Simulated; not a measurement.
# Fe2In4S8, PBE: a self-consistent calculation at fixed positions

Program: an electronic-structure code (development build), plane waves with its own PAW datasets. The cell is a crystal's, with a point defect. It was generated, and needn't be a real material.

## Input

Lengths are in Å, energies in eV and positions fractional. Keys for the starting density, mixing and convergence are left out.

```yaml
crystal:
  lattice:
    - [-0.03656, 5.427398, 5.409111]
    - [5.386316, -0.052996, 5.425547]
    - [5.246198, 5.303715, 0.087122]
  atoms:
    - { symbol: Fe, position: [0.946459, 0.008235, 0.00507] }
    - { symbol: Fe, position: [0.265825, 0.250174, 0.262362] }
    - { symbol: In, position: [0.646283, 0.594388, 0.673243] }
    - { symbol: In, position: [0.120158, 0.670486, 0.658479] }
    - { symbol: In, position: [0.628132, 0.638831, 0.107458] }
    - { symbol: S, position: [0.644745, 0.135718, 0.623647] }
    - { symbol: S, position: [0.399752, 0.377052, 0.373179] }
    - { symbol: S, position: [0.388791, 0.888023, 0.847438] }
    - { symbol: S, position: [0.401674, 0.35504, 0.851019] }
    - { symbol: S, position: [0.811339, 0.438862, 0.862592] }
    - { symbol: In, position: [0.803122, 0.391838, 0.353607] }
    - { symbol: S, position: [0.860969, 0.797338, 0.902581] }
    - { symbol: S, position: [0.381903, 0.872464, 0.343264] }
    - { symbol: S, position: [0.83906, 0.876585, 0.403507] }
kpoints:
  mp_grid: { grid: [3, 3, 3], shift: [0.0, 0.0, 0.5] }
magnetization:
  spin_polarized: false
scf:
  occupations: { method: fermi_dirac, width: 0.1149 }
  lower_state_search: "off"
hamiltonian:
  pseudopotentials: { kind: paw }
  xc: pbe
total_charge: -2
basis:
  ecutwfc: 420
```

## Result

- Free energy: -38542.1672 eV per cell, -2753.0119 eV per atom (its zero depends on the PAW datasets)
- Energy extrapolated to zero smearing: -38541.7646 eV per cell
- Valence electrons: 134
- k-points at the start of the run: 14
- Spin: not polarised

Electrons near each atom are the smooth valence density's integral over a sphere (radii in Å: Fe 1.40, In 1.40, S 1.32). The spheres may overlap, only waves up to 11 Å⁻¹ are summed, and the values aren't ionic charges.

| Atom | Electrons |
|---|---|
| Fe 1 | 15.15 |
| Fe 2 | 15.39 |
| In 3 | 12.17 |
| In 4 | 11.74 |
| In 5 | 12.23 |
| S 6 | 5.38 |
| S 7 | 5.29 |
| S 8 | 5.29 |
| S 9 | 5.32 |
| S 10 | 6.05 |
| In 11 | 11.90 |
| S 12 | 5.92 |
| S 13 | 5.38 |
| S 14 | 5.29 |

Long-wave Fourier components of the smooth valence density, as its integral over the cell times exp(-iG·r), in electrons:

| h k l | d, Å | Re | Im |
|---|---|---|---|
| 0 1 0 | 6.277 | -11.6 | 4.22 |
| 1 0 0 | 6.251 | -1.28 | 14.2 |
| 1 1 1 | 6.194 | -5.34 | 6.60 |
| 0 0 1 | 6.061 | 3.46 | -4.25 |
| 1 0 1 | 5.389 | 0.08 | 8.61 |
| 1 1 0 | 5.373 | 2.60 | -7.25 |
| 0 1 1 | 5.332 | -8.44 | 1.70 |
| 1 -1 0 | 3.855 | 26.4 | -10.7 |
| 2 1 1 | 3.831 | 17.0 | 4.77 |
| 1 2 1 | 3.822 | 34.5 | -3.05 |
| 0 1 -1 | 3.779 | 34.6 | 7.21 |
| 1 0 -1 | 3.748 | 14.7 | 2.84 |
| 1 1 2 | 3.729 | 22.4 | 3.91 |
| 2 0 1 | 3.282 | 29.5 | 23.1 |

This state isn't known to be the ground state.
